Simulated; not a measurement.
# H2BaGa2, PBE: a self-consistent calculation at fixed positions

Program: an electronic-structure code (development build), plane waves with its own PAW datasets. The cell matches entry 4123998 of the Crystallography Open Database, at 1.006 times its volume per atom.

## Input

Lengths are in Å, energies in eV and positions fractional. Keys for the starting density, mixing and convergence are left out.

```yaml
crystal:
  lattice:
    - [2.268562, 3.929263, 0.0]
    - [-2.268562, 3.929263, 0.0]
    - [0.0, 0.0, 4.908322]
  atoms:
    - { symbol: H, position: [0.3333, 0.3334, 0.1232] }
    - { symbol: H, position: [0.6667, 0.6666, 0.8768] }
    - { symbol: Ba, position: [0.0, 0.0, 0.0] }
    - { symbol: Ga, position: [0.3333, 0.3334, 0.468] }
    - { symbol: Ga, position: [0.6667, 0.6666, 0.532] }
kpoints:
  mp_grid: { grid: [5, 5, 4], shift: [0.0, 0.0, 0.5] }
magnetization:
  spin_polarized: false
scf:
  occupations: { method: fermi_dirac }
  lower_state_search: "off"
hamiltonian:
  pseudopotentials: { kind: paw }
  xc: pbe
basis:
  ecutwfc: 420
```

## Result

- Free energy: -13549.5605 eV per cell, -2709.9121 eV per atom (its zero depends on the PAW datasets)
- Energy extrapolated to zero smearing: -13549.5525 eV per cell
- Valence electrons: 38
- k-points at the start of the run: 30
- Spin: not polarised

Electrons near each atom are the smooth valence density's integral over a sphere (radii in Å: H 0.66, Ba 1.40, Ga 1.40). The spheres may overlap, only waves up to 11 Å⁻¹ are summed, and the values aren't ionic charges.

| Atom | Electrons |
|---|---|
| H 1 | 0.67 |
| H 2 | 0.67 |
| Ba 3 | 7.36 |
| Ga 4 | 12.13 |
| Ga 5 | 12.13 |

Long-wave Fourier components of the smooth valence density, as its integral over the cell times exp(-iG·r), in electrons:

| h k l | d, Å | Re | Im |
|---|---|---|---|
| 0 0 1 | 4.908 | -14.3 | 0.00 |
| 0 1 0 | 3.929 | -6.09 | 0.00 |
| 1 0 0 | 3.929 | -6.08 | 0.00 |
| 1 1 0 | 3.929 | -6.08 | 0.00 |
| 0 1 1 | 3.067 | 7.98 | 0.00 |
| 0 1 -1 | 3.067 | 16.1 | 0.00 |
| 1 0 1 | 3.067 | 7.97 | 0.00 |
| 1 0 -1 | 3.067 | 16.1 | 0.00 |
| 1 1 1 | 3.067 | 16.1 | 0.00 |
| 1 1 -1 | 3.067 | 7.97 | 0.00 |
| 0 0 2 | 2.454 | 17.0 | 0.00 |
| 1 2 0 | 2.269 | 17.9 | 0.00 |
| 1 -1 0 | 2.269 | 17.9 | 0.00 |
| 2 1 0 | 2.269 | 17.9 | 0.00 |

This state isn't known to be the ground state.
